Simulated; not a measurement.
# Sr2F2Cs2Se4, a composed functional: a self-consistent calculation at fixed positions

Program: an electronic-structure code (development build), plane waves with its own PAW datasets. The cell is a known structure type with other elements put in, then strained and with its atoms displaced. It was generated, and needn't be a real material.

## Input

Lengths are in Å, energies in eV and positions fractional. Keys for the starting density, mixing and convergence are left out.

```yaml
crystal:
  lattice:
    - [4.307977, 0.040732, -0.003659]
    - [0.040732, 4.405094, -0.05246]
    - [-0.012392, -0.177661, 15.302781]
  atoms:
    - { symbol: Sr, position: [0.229537, 0.241904, 0.111713] }
    - { symbol: Sr, position: [0.778027, 0.740029, 0.899317] }
    - { symbol: F, position: [0.737272, 0.272784, 0.001602] }
    - { symbol: F, position: [0.250934, 0.751685, 0.009378] }
    - { symbol: Cs, position: [0.196795, 0.218011, 0.625086] }
    - { symbol: Cs, position: [0.738497, 0.720525, 0.372439] }
    - { symbol: Se, position: [0.260327, 0.248409, 0.375847] }
    - { symbol: Se, position: [0.756983, 0.737649, 0.622496] }
    - { symbol: Se, position: [0.227261, 0.272939, 0.809903] }
    - { symbol: Se, position: [0.731719, 0.699403, 0.184895] }
kpoints:
  mp_grid: { grid: [4, 4, 2], shift: [0.0, 0.5, 0.5] }
magnetization:
  spin_polarized: false
scf:
  occupations: { method: fermi_dirac }
  lower_state_search: "off"
hamiltonian:
  pseudopotentials: { kind: paw }
  xc: { exchange: rpw86, correlation: lyp }
basis:
  ecutwfc: 420
```

## Result

- Free energy: -42254.7814 eV per cell, -4225.4781 eV per atom (its zero depends on the PAW datasets)
- Energy extrapolated to zero smearing: -42254.5237 eV per cell
- Valence electrons: 116
- k-points at the start of the run: 16
- Spin: not polarised

Electrons near each atom are the smooth valence density's integral over a sphere (radii in Å: Sr 1.40, F 0.96, Cs 1.40, Se 1.40). The spheres may overlap, only waves up to 11 Å⁻¹ are summed, and the values aren't ionic charges.

| Atom | Electrons |
|---|---|
| Sr 1 | 7.94 |
| Sr 2 | 7.93 |
| F 3 | 6.66 |
| F 4 | 6.66 |
| Cs 5 | 6.76 |
| Cs 6 | 6.74 |
| Se 7 | 14.92 |
| Se 8 | 14.92 |
| Se 9 | 14.93 |
| Se 10 | 14.95 |

Long-wave Fourier components of the smooth valence density, as its integral over the cell times exp(-iG·r), in electrons:

| h k l | d, Å | Re | Im |
|---|---|---|---|
| 0 0 1 | 15.300 | 6.55 | -1.02 |
| 0 0 2 | 7.650 | -3.25 | -1.92 |
| 0 0 3 | 5.100 | 8.86 | -1.51 |
| 0 1 0 | 4.404 | -7.80 | -0.51 |
| 1 0 0 | 4.307 | 2.79 | 0.22 |
| 0 1 -1 | 4.258 | -7.27 | -1.66 |
| 0 1 1 | 4.206 | 1.89 | 2.57 |
| 1 0 -1 | 4.148 | -4.07 | -5.18 |
| 1 0 1 | 4.145 | 4.78 | 5.96 |
| 0 1 -2 | 3.856 | -19.5 | 1.45 |
| 0 0 4 | 3.825 | -31.8 | -1.01 |
| 0 1 2 | 3.778 | 25.8 | 2.24 |
| 1 0 -2 | 3.755 | -22.5 | 1.98 |
| 1 0 2 | 3.751 | 21.7 | 0.89 |

This state isn't known to be the ground state.
